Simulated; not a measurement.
# Tl2Se4Al2S, a composed functional: a self-consistent calculation at fixed positions

Program: an electronic-structure code (development build), plane waves with its own PAW datasets. The cell is a crystal's, with a point defect. It was generated, and needn't be a real material.

## Input

Lengths are in Å, energies in eV and positions fractional. Keys for the starting density, mixing and convergence are left out.

```yaml
crystal:
  lattice:
    - [0.046571, -0.027866, 6.652062]
    - [4.161176, -4.198908, 3.373877]
    - [4.267365, 4.351668, -3.314008]
  atoms:
    - { symbol: Tl, position: [0.281523, 0.993079, 0.999937] }
    - { symbol: Tl, position: [0.745337, 0.000517, 0.989071] }
    - { symbol: Se, position: [0.675679, 0.506732, 0.806359] }
    - { symbol: Se, position: [0.110335, 0.176012, 0.490479] }
    - { symbol: Se, position: [0.30083, 0.545732, 0.170919] }
    - { symbol: Se, position: [0.863212, 0.832276, 0.529735] }
    - { symbol: Al, position: [0.781253, 0.490926, 0.535446] }
    - { symbol: Al, position: [0.237317, 0.527113, 0.488408] }
    - { symbol: S, position: [0.87252, 0.170021, 0.671544] }
kpoints:
  mp_grid: { grid: [4, 3, 3], shift: [0.0, 0.5, 0.5] }
magnetization:
  spin_polarized: false
scf:
  occupations: { method: fermi_dirac }
  lower_state_search: "off"
hamiltonian:
  pseudopotentials: { kind: paw }
  xc: { exchange: slater, correlation: none }
basis:
  ecutwfc: 420
```

## Result

- Free energy: -44836.3315 eV per cell, -4981.8146 eV per atom (its zero depends on the PAW datasets)
- Energy extrapolated to zero smearing: -44836.3095 eV per cell
- Valence electrons: 102
- k-points at the start of the run: 19
- Spin: not polarised

Electrons near each atom are the smooth valence density's integral over a sphere (radii in Å: Tl 1.40, Se 1.40, Al 1.40, S 1.32). The spheres may overlap, only waves up to 11 Å⁻¹ are summed, and the values aren't ionic charges.

| Atom | Electrons |
|---|---|
| Tl 1 | 11.25 |
| Tl 2 | 11.14 |
| Se 3 | 15.19 |
| Se 4 | 15.02 |
| Se 5 | 14.86 |
| Se 6 | 15.12 |
| Al 7 | 2.45 |
| Al 8 | 1.95 |
| S 9 | 5.70 |

Long-wave Fourier components of the smooth valence density, as its integral over the cell times exp(-iG·r), in electrons:

| h k l | d, Å | Re | Im |
|---|---|---|---|
| 0 0 1 | 6.101 | -1.07 | 7.79 |
| 0 1 0 | 5.884 | 5.51 | 0.72 |
| 1 1 -1 | 5.265 | -9.81 | 0.91 |
| 1 1 0 | 5.257 | 8.20 | -2.71 |
| 1 0 0 | 5.220 | 10.4 | 4.17 |
| 1 0 -1 | 5.184 | 1.68 | -6.62 |
| 0 1 -1 | 4.259 | -5.70 | 2.57 |
| 0 1 1 | 4.212 | 0.22 | 6.09 |
| 1 1 -2 | 3.339 | -34.4 | 5.97 |
| 1 0 1 | 3.335 | -46.9 | -2.70 |
| 1 1 1 | 3.333 | 24.4 | 2.47 |
| 2 1 -1 | 3.326 | 27.6 | 2.21 |
| 1 0 -2 | 3.307 | 29.6 | 1.62 |
| 1 2 -1 | 3.284 | 30.4 | -0.72 |

This state isn't known to be the ground state.
